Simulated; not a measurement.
# Sb8Pd4Sm4As, PBE: a self-consistent calculation at fixed positions

Program: an electronic-structure code (development build), plane waves with its own PAW datasets. The cell is a crystal's, with a point defect. It was generated, and needn't be a real material.

## Input

Lengths are in Å, energies in eV and positions fractional. Keys for the starting density, mixing and convergence are left out.

```yaml
crystal:
  lattice:
    - [9.175145, -0.157623, 0.078]
    - [-0.078811, 4.483521, 0.0492]
    - [0.085232, 0.107523, 9.899265]
  atoms:
    - { symbol: Sb, position: [0.393243, 0.279689, 0.526243] }
    - { symbol: Sb, position: [0.881269, 0.226983, 0.499316] }
    - { symbol: Sb, position: [0.108822, 0.729694, 0.496673] }
    - { symbol: Sb, position: [0.653833, 0.752945, 0.508006] }
    - { symbol: Pd, position: [0.37735, 0.310494, 0.004576] }
    - { symbol: Pd, position: [0.88277, 0.333437, 0.002895] }
    - { symbol: Pd, position: [0.131144, 0.84003, 0.994639] }
    - { symbol: Pd, position: [0.623881, 0.71823, 0.017898] }
    - { symbol: Sm, position: [0.132369, 0.225531, 0.286715] }
    - { symbol: Sm, position: [0.60473, 0.262625, 0.257157] }
    - { symbol: Sm, position: [0.367858, 0.730182, 0.761014] }
    - { symbol: Sm, position: [0.878843, 0.738665, 0.725658] }
    - { symbol: Sb, position: [0.128857, 0.285612, 0.667794] }
    - { symbol: Sb, position: [0.65645, 0.236939, 0.621732] }
    - { symbol: Sb, position: [0.390597, 0.72595, 0.326618] }
    - { symbol: Sb, position: [0.864989, 0.726021, 0.364354] }
    - { symbol: As, position: [0.611972, 0.36879, 0.843708] }
kpoints:
  mp_grid: { grid: [2, 4, 2], shift: [0.0, 0.5, 0.5] }
magnetization:
  spin_polarized: false
scf:
  occupations: { method: fermi_dirac }
  lower_state_search: "off"
hamiltonian:
  pseudopotentials: { kind: paw }
  xc: pbe
basis:
  ecutwfc: 420
```

## Result

- Free energy: -117573.0307 eV per cell, -6916.0606 eV per atom (its zero depends on the PAW datasets)
- Energy extrapolated to zero smearing: -117571.4233 eV per cell
- Valence electrons: 271
- k-points at the start of the run: 8
- Spin: not polarised

Electrons near each atom are the smooth valence density's integral over a sphere (radii in Å: Sb 1.40, Pd 1.40, Sm 1.40, As 1.40). The spheres may overlap, only waves up to 11 Å⁻¹ are summed, and the values aren't ionic charges.

| Atom | Electrons |
|---|---|
| Sb 1 | 13.41 |
| Sb 2 | 13.80 |
| Sb 3 | 13.51 |
| Sb 4 | 13.82 |
| Pd 5 | 17.06 |
| Pd 6 | 16.95 |
| Pd 7 | 16.94 |
| Pd 8 | 17.18 |
| Sm 9 | 13.75 |
| Sm 10 | 13.75 |
| Sm 11 | 13.73 |
| Sm 12 | 13.85 |
| Sb 13 | 13.33 |
| Sb 14 | 13.98 |
| Sb 15 | 13.23 |
| Sb 16 | 13.66 |
| As 17 | 14.39 |

Long-wave Fourier components of the smooth valence density, as its integral over the cell times exp(-iG·r), in electrons:

| h k l | d, Å | Re | Im |
|---|---|---|---|
| 0 0 1 | 9.896 | -17.6 | 11.5 |
| 1 0 0 | 9.170 | -9.47 | 12.2 |
| 1 0 1 | 6.786 | -17.3 | -6.86 |
| 1 0 -1 | 6.668 | -6.96 | -4.17 |
| 0 0 2 | 4.948 | 41.8 | 7.46 |
| 2 0 0 | 4.585 | 1.99 | -10.5 |
| 0 1 0 | 4.481 | -24.5 | -8.11 |
| 1 0 2 | 4.387 | 8.78 | 5.50 |
| 1 0 -2 | 4.323 | 6.69 | 10.7 |
| 2 0 1 | 4.189 | 2.19 | -9.20 |
| 2 0 -1 | 4.132 | 4.70 | 0.62 |
| 0 1 1 | 4.116 | -8.06 | -9.69 |
| 1 -1 0 | 4.083 | 12.2 | -16.8 |
| 0 1 -1 | 4.048 | -8.71 | 6.15 |

This state isn't known to be the ground state.
